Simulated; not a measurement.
# Sn8Sr2, PBE: a self-consistent calculation at fixed positions

Program: an electronic-structure code (development build), plane waves with its own PAW datasets. The cell is strained, with displaced atoms. It was generated, and needn't be a real material.

## Input

Lengths are in Å, energies in eV and positions fractional. Keys for the starting density, mixing and convergence are left out.

```yaml
crystal:
  lattice:
    - [4.653069, 0.032389, -0.041471]
    - [2.265613, -8.888964, 0.065182]
    - [0.063404, 0.069836, -7.222254]
  atoms:
    - { symbol: Sn, position: [0.155556, 0.631722, 0.993468] }
    - { symbol: Sn, position: [0.785909, 0.378366, 0.462841] }
    - { symbol: Sn, position: [0.858381, 0.384376, 0.03558] }
    - { symbol: Sn, position: [0.229816, 0.612852, 0.554877] }
    - { symbol: Sn, position: [0.622321, 0.815923, 0.758109] }
    - { symbol: Sn, position: [0.416735, 0.155033, 0.296596] }
    - { symbol: Sn, position: [0.943977, 0.01008, 0.98976] }
    - { symbol: Sn, position: [0.984674, 0.994215, 0.498153] }
    - { symbol: Sr, position: [0.375615, 0.20289, 0.75054] }
    - { symbol: Sr, position: [0.637299, 0.767024, 0.263322] }
kpoints:
  mp_grid: { grid: [4, 2, 3], shift: [0.5, 0.5, 0.5] }
magnetization:
  spin_polarized: false
scf:
  occupations: { method: fermi_dirac }
  lower_state_search: "off"
hamiltonian:
  pseudopotentials: { kind: paw }
  xc: pbe
basis:
  ecutwfc: 420
```

## Result

- Free energy: -55284.6482 eV per cell, -5528.4648 eV per atom (its zero depends on the PAW datasets)
- Energy extrapolated to zero smearing: -55284.5730 eV per cell
- Valence electrons: 132
- k-points at the start of the run: 12
- Spin: not polarised

Electrons near each atom are the smooth valence density's integral over a sphere (radii in Å: Sn 1.40, Sr 1.40). The spheres may overlap, only waves up to 11 Å⁻¹ are summed, and the values aren't ionic charges.

| Atom | Electrons |
|---|---|
| Sn 1 | 12.20 |
| Sn 2 | 12.17 |
| Sn 3 | 12.15 |
| Sn 4 | 12.16 |
| Sn 5 | 12.16 |
| Sn 6 | 12.17 |
| Sn 7 | 12.15 |
| Sn 8 | 12.20 |
| Sr 9 | 8.08 |
| Sr 10 | 8.08 |

Long-wave Fourier components of the smooth valence density, as the integral over the cell of the density times exp(-iG·r), in electrons:

| h k l | d, Å | Re | Im |
|---|---|---|---|
| 0 1 0 | 8.903 | 4.27 | 1.54 |
| 0 0 1 | 7.220 | -2.93 | 0.27 |
| 0 1 -1 | 5.661 | 9.95 | 2.25 |
| 0 1 1 | 5.556 | -13.2 | 4.25 |
| 1 0 0 | 4.516 | 11.1 | 6.42 |
| 1 1 0 | 4.486 | 4.23 | 3.89 |
| 0 2 0 | 4.452 | 0.54 | -4.85 |
| 1 0 1 | 3.867 | 14.5 | 2.93 |
| 1 1 1 | 3.831 | -10.7 | 0.99 |
| 0 2 -1 | 3.822 | 2.72 | 1.87 |
| 1 0 -1 | 3.792 | 5.55 | 2.93 |
| 1 1 -1 | 3.790 | 0.52 | 0.62 |
| 0 2 1 | 3.757 | -3.50 | -1.42 |
| 1 -1 0 | 3.686 | -6.47 | 3.97 |

This state isn't known to be the ground state.
